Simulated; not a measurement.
# InB2As3, r2SCAN: a self-consistent calculation at fixed positions

Program: an electronic-structure code (development build), plane waves with its own PAW datasets. The cell is a known structure type with other elements put in, at an estimated volume. It was generated, and needn't be a real material.

## Input

Lengths are in Å, energies in eV and positions fractional. Keys for the starting density, mixing and convergence are left out.

```yaml
crystal:
  lattice:
    - [5.885073, 0.0, 0.0]
    - [-2.942536, 5.096628, 0.0]
    - [0.0, 0.0, 3.185187]
  atoms:
    - { symbol: In, position: [0.0, 0.0, 0.0] }
    - { symbol: B, position: [0.3333, 0.6667, 0.0] }
    - { symbol: B, position: [0.6666, 0.3333, 0.0] }
    - { symbol: As, position: [0.5, 0.0, 0.5] }
    - { symbol: As, position: [0.5, 0.5, 0.5] }
    - { symbol: As, position: [0.0, 0.5, 0.5] }
kpoints:
  mp_grid: { grid: [4, 4, 6], shift: [0.0, 0.0, 0.5] }
magnetization:
  spin_polarized: false
scf:
  occupations: { method: fermi_dirac, width: 0.0509 }
  lower_state_search: "off"
hamiltonian:
  pseudopotentials: { kind: paw }
  xc: r2scan
basis:
  ecutwfc: 500
```

## Result

- Free energy: -20513.2176 eV per cell, -3418.8696 eV per atom (its zero depends on the PAW datasets)
- Energy extrapolated to zero smearing: -20513.2064 eV per cell
- Valence electrons: 64
- k-points at the start of the run: 21
- Spin: not polarised

Electrons near each atom are the smooth valence density's integral over a sphere (radii in Å: In 1.40, B 1.15, As 1.40). The spheres may overlap, only waves up to 11 Å⁻¹ are summed, and the values aren't ionic charges.

| Atom | Electrons |
|---|---|
| In 1 | 11.35 |
| B 2 | 2.65 |
| B 3 | 2.65 |
| As 4 | 14.13 |
| As 5 | 14.12 |
| As 6 | 14.12 |

Long-wave Fourier components of the smooth valence density, as its integral over the cell times exp(-iG·r), in electrons:

| h k l | d, Å | Re | Im |
|---|---|---|---|
| 0 1 0 | 5.097 | -4.57 | 0.00 |
| 1 0 0 | 5.097 | -4.58 | 0.00 |
| 1 -1 0 | 5.097 | -4.58 | 0.00 |
| 0 0 1 | 3.185 | -20.4 | 0.00 |
| 1 1 0 | 2.942 | 0.09 | 0.00 |
| 1 -2 0 | 2.942 | 0.09 | 0.00 |
| 2 -1 0 | 2.942 | 0.09 | 0.00 |
| 0 1 1 | 2.701 | 15.0 | 0.00 |
| 0 1 -1 | 2.701 | 15.0 | 0.00 |
| 1 0 1 | 2.701 | 15.0 | 0.00 |
| 1 0 -1 | 2.701 | 15.0 | 0.00 |
| 1 -1 1 | 2.701 | 15.0 | 0.00 |
| 1 -1 -1 | 2.701 | 15.0 | 0.00 |
| 0 2 0 | 2.548 | 32.2 | 0.00 |

This state isn't known to be the ground state.
